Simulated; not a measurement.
# PdLi2F2, PBE with spin-orbit coupling: a self-consistent calculation at fixed positions

Program: an electronic-structure code (development build), plane waves with its own PAW datasets. The cell is a known structure type with other elements put in, at an estimated volume. It was generated, and needn't be a real material.

## Input

Lengths are in Å, energies in eV and positions fractional. Keys for the starting density, mixing and convergence are left out.

```yaml
crystal:
  lattice:
    - [0.0, 3.064943, 0.0]
    - [3.853071, 0.0, 0.0]
    - [1.926536, 1.532472, -4.8184]
  atoms:
    - { symbol: Pd, position: [0.0, 0.0, 0.0], spin: 1, spin_axis: [0.26479, 0.95762, 0.11338] }
    - { symbol: Li, position: [0.265, 0.265, 0.47] }
    - { symbol: Li, position: [0.735, 0.735, 0.53] }
    - { symbol: F, position: [0.643, 0.143, 0.714] }
    - { symbol: F, position: [0.357, 0.857, 0.286] }
kpoints:
  mp_grid: { grid: [6, 5, 4], shift: [0.5, 0.0, 0.0] }
magnetization:
  noncollinear: true
  spin_orbit: true
scf:
  occupations: { method: gaussian, width: 0.0252 }
hamiltonian:
  pseudopotentials: { kind: paw_fr }
  xc: pbe
basis:
  ecutwfc: 420
```

## Result

- Free energy: -9000.7128 eV per cell, -1800.1426 eV per atom (its zero depends on the PAW datasets)
- Energy extrapolated to zero smearing: -9000.7125 eV per cell
- Valence electrons: 38
- k-points at the start of the run: 60
- Spin: spinor wavefunctions
- Total spin moment of the cell: about (0.1, 0.2, 0.0) μB

Electrons near each atom are the smooth valence density's integral over a sphere (radii in Å: Pd 1.40, Li 1.40, F 0.96). The spheres may overlap, only waves up to 11 Å⁻¹ are summed, and the values aren't ionic charges. The spin moments are the program's own, under a smooth weight round each atom that overlaps its neighbours', so an atom can show some of a neighbour's spin and they needn't add up to the total.

| Atom | Electrons | Spin moment (x, y, z), μB |
|---|---|---|
| Pd 1 | 17.59 | 0.05, 0.17, 0.02 |
| Li 2 | 3.39 | 0.00, 0.00, 0.00 |
| Li 3 | 3.39 | 0.00, 0.00, 0.00 |
| F 4 | 6.79 | 0.01, 0.04, 0.00 |
| F 5 | 6.79 | 0.01, 0.04, 0.00 |

Long-wave Fourier components of the smooth valence density, as its integral over the cell times exp(-iG·r), in electrons:

| h k l | d, Å | Re | Im |
|---|---|---|---|
| 0 0 1 | 4.818 | 7.78 | 0.00 |
| 0 1 1 | 3.578 | 20.0 | 0.00 |
| 0 1 0 | 3.578 | 20.0 | 0.00 |
| 1 0 1 | 2.921 | 4.64 | 0.00 |
| 1 0 0 | 2.921 | 4.64 | 0.00 |
| 0 1 2 | 2.467 | 1.88 | 0.00 |
| 0 1 -1 | 2.467 | 1.88 | 0.00 |
| 0 0 2 | 2.409 | 4.19 | 0.00 |
| 1 -1 0 | 2.399 | 3.41 | 0.00 |
| 1 1 1 | 2.399 | 3.40 | 0.00 |
| 1 0 2 | 2.217 | 17.6 | 0.00 |
| 1 0 -1 | 2.217 | 17.6 | 0.00 |
| 1 1 2 | 2.147 | 7.26 | 0.00 |
| 1 -1 1 | 2.147 | 7.26 | 0.00 |

This state isn't known to be the ground state.
